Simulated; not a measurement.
# Ho2Au2Sn2, PBE: a self-consistent calculation at fixed positions

Program: an electronic-structure code (development build), plane waves with its own PAW datasets. The cell is a known structure type with other elements put in, at an estimated volume. It was generated, and needn't be a real material.

## Input

Lengths are in Å, energies in eV and positions fractional. Keys for the starting density, mixing and convergence are left out.

```yaml
crystal:
  lattice:
    - [4.587978, 0.0, 0.0]
    - [-2.293989, 3.973308, 0.0]
    - [0.0, 0.0, 7.53988]
  atoms:
    - { symbol: Ho, position: [0.0, 0.0, 0.9628] }
    - { symbol: Ho, position: [0.0, 0.0, 0.4628] }
    - { symbol: Au, position: [0.3333, 0.6667, 0.25] }
    - { symbol: Au, position: [0.6666, 0.3333, 0.75] }
    - { symbol: Sn, position: [0.3333, 0.6667, 0.6705] }
    - { symbol: Sn, position: [0.6666, 0.3333, 0.1705] }
kpoints:
  mp_grid: { grid: [5, 5, 3], shift: [0.0, 0.0, 0.0] }
magnetization:
  spin_polarized: false
scf:
  occupations: { method: fermi_dirac }
  lower_state_search: "off"
hamiltonian:
  pseudopotentials: { kind: paw }
  xc: pbe
basis:
  ecutwfc: 420
```

## Result

- Free energy: -60985.4960 eV per cell, -10164.2493 eV per atom (its zero depends on the PAW datasets)
- Energy extrapolated to zero smearing: -60984.7929 eV per cell
- Valence electrons: 108
- k-points at the start of the run: 24
- Spin: not polarised

Electrons near each atom are the smooth valence density's integral over a sphere (radii in Å: Ho 1.40, Au 1.40, Sn 1.40). The spheres may overlap, only waves up to 11 Å⁻¹ are summed, and the values aren't ionic charges.

| Atom | Electrons |
|---|---|
| Ho 1 | 18.95 |
| Ho 2 | 18.95 |
| Au 3 | 17.97 |
| Au 4 | 17.97 |
| Sn 5 | 12.45 |
| Sn 6 | 12.45 |

Long-wave Fourier components of the smooth valence density, as its integral over the cell times exp(-iG·r), in electrons:

| h k l | d, Å | Re | Im |
|---|---|---|---|
| 0 1 0 | 3.973 | 7.51 | 0.00 |
| 1 0 0 | 3.973 | 7.50 | -0.01 |
| 1 -1 0 | 3.973 | 7.50 | -0.01 |
| 0 0 2 | 3.770 | -10.4 | -2.33 |
| 0 1 1 | 3.515 | 8.91 | -7.70 |
| 0 1 -1 | 3.515 | -8.91 | -7.70 |
| 1 0 1 | 3.515 | -8.91 | 7.70 |
| 1 0 -1 | 3.515 | 8.90 | 7.70 |
| 1 -1 1 | 3.515 | 8.91 | -7.70 |
| 1 -1 -1 | 3.515 | -8.90 | -7.70 |
| 0 1 2 | 2.735 | 37.4 | 17.8 |
| 0 1 -2 | 2.735 | 37.4 | -17.8 |
| 1 0 2 | 2.735 | 37.4 | 17.8 |
| 1 0 -2 | 2.735 | 37.4 | -17.8 |

This state isn't known to be the ground state.
